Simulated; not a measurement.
# K4O5Te2, PBE: a self-consistent calculation at fixed positions

Program: an electronic-structure code (development build), plane waves with its own PAW datasets. The cell is a crystal's, with a point defect. It was generated, and needn't be a real material.

## Input

Lengths are in Å, energies in eV and positions fractional. Keys for the starting density, mixing and convergence are left out.

```yaml
crystal:
  lattice:
    - [3.214551, 5.326428, -0.008401]
    - [-3.030414, 5.220116, -0.128595]
    - [0.135317, -0.089046, 6.930029]
  atoms:
    - { symbol: K, position: [0.01258, 0.974973, 0.028951] }
    - { symbol: O, position: [0.285736, 0.107387, 0.248945] }
    - { symbol: O, position: [0.632041, 0.247492, 0.261408] }
    - { symbol: O, position: [0.75169, 0.864497, 0.720161] }
    - { symbol: O, position: [0.352716, 0.753217, 0.745436] }
    - { symbol: O, position: [0.893667, 0.405293, 0.7589] }
    - { symbol: K, position: [0.324315, 0.323374, 0.618386] }
    - { symbol: K, position: [0.684335, 0.668941, 0.35956] }
    - { symbol: Te, position: [0.337056, 0.308522, 0.139963] }
    - { symbol: Te, position: [0.680492, 0.670505, 0.866132] }
    - { symbol: K, position: [0.977203, 0.018399, 0.502796] }
kpoints:
  mp_grid: { grid: [4, 4, 3], shift: [0.0, 0.0, 0.5] }
magnetization:
  spin_polarized: false
scf:
  occupations: { method: fermi_dirac }
  lower_state_search: "off"
hamiltonian:
  pseudopotentials: { kind: paw }
  xc: pbe
basis:
  ecutwfc: 420
```

## Result

- Free energy: -22946.9547 eV per cell, -2086.0868 eV per atom (its zero depends on the PAW datasets)
- Energy extrapolated to zero smearing: -22946.9544 eV per cell
- Valence electrons: 98
- k-points at the start of the run: 26
- Spin: not polarised

Electrons near each atom are the smooth valence density's integral over a sphere (radii in Å: K 1.40, O 0.95, Te 1.40). The spheres may overlap, only waves up to 11 Å⁻¹ are summed, and the values aren't ionic charges.

| Atom | Electrons |
|---|---|
| K 1 | 7.88 |
| O 2 | 6.02 |
| O 3 | 5.70 |
| O 4 | 5.78 |
| O 5 | 5.58 |
| O 6 | 5.93 |
| K 7 | 7.86 |
| K 8 | 7.85 |
| Te 9 | 15.43 |
| Te 10 | 15.50 |
| K 11 | 7.89 |

Long-wave Fourier components of the smooth valence density, as its integral over the cell times exp(-iG·r), in electrons:

| h k l | d, Å | Re | Im |
|---|---|---|---|
| 0 0 1 | 6.924 | 6.29 | 3.34 |
| 1 0 0 | 5.453 | -8.17 | 4.38 |
| 0 1 0 | 5.287 | 0.34 | -3.10 |
| 1 1 0 | 5.269 | -11.6 | -3.84 |
| 1 0 1 | 4.328 | -15.8 | 4.42 |
| 0 1 -1 | 4.301 | 19.2 | 7.96 |
| 1 1 -1 | 4.249 | -15.8 | -0.28 |
| 1 0 -1 | 4.242 | 9.78 | -7.09 |
| 1 1 1 | 4.140 | 8.11 | -2.91 |
| 0 1 1 | 4.110 | -25.5 | -4.81 |
| 0 0 2 | 3.462 | -16.9 | -3.18 |
| 1 -1 0 | 3.119 | 33.2 | -4.50 |
| 2 1 0 | 3.108 | 27.0 | -4.61 |
| 1 2 0 | 3.016 | 34.0 | 6.23 |

This state isn't known to be the ground state.
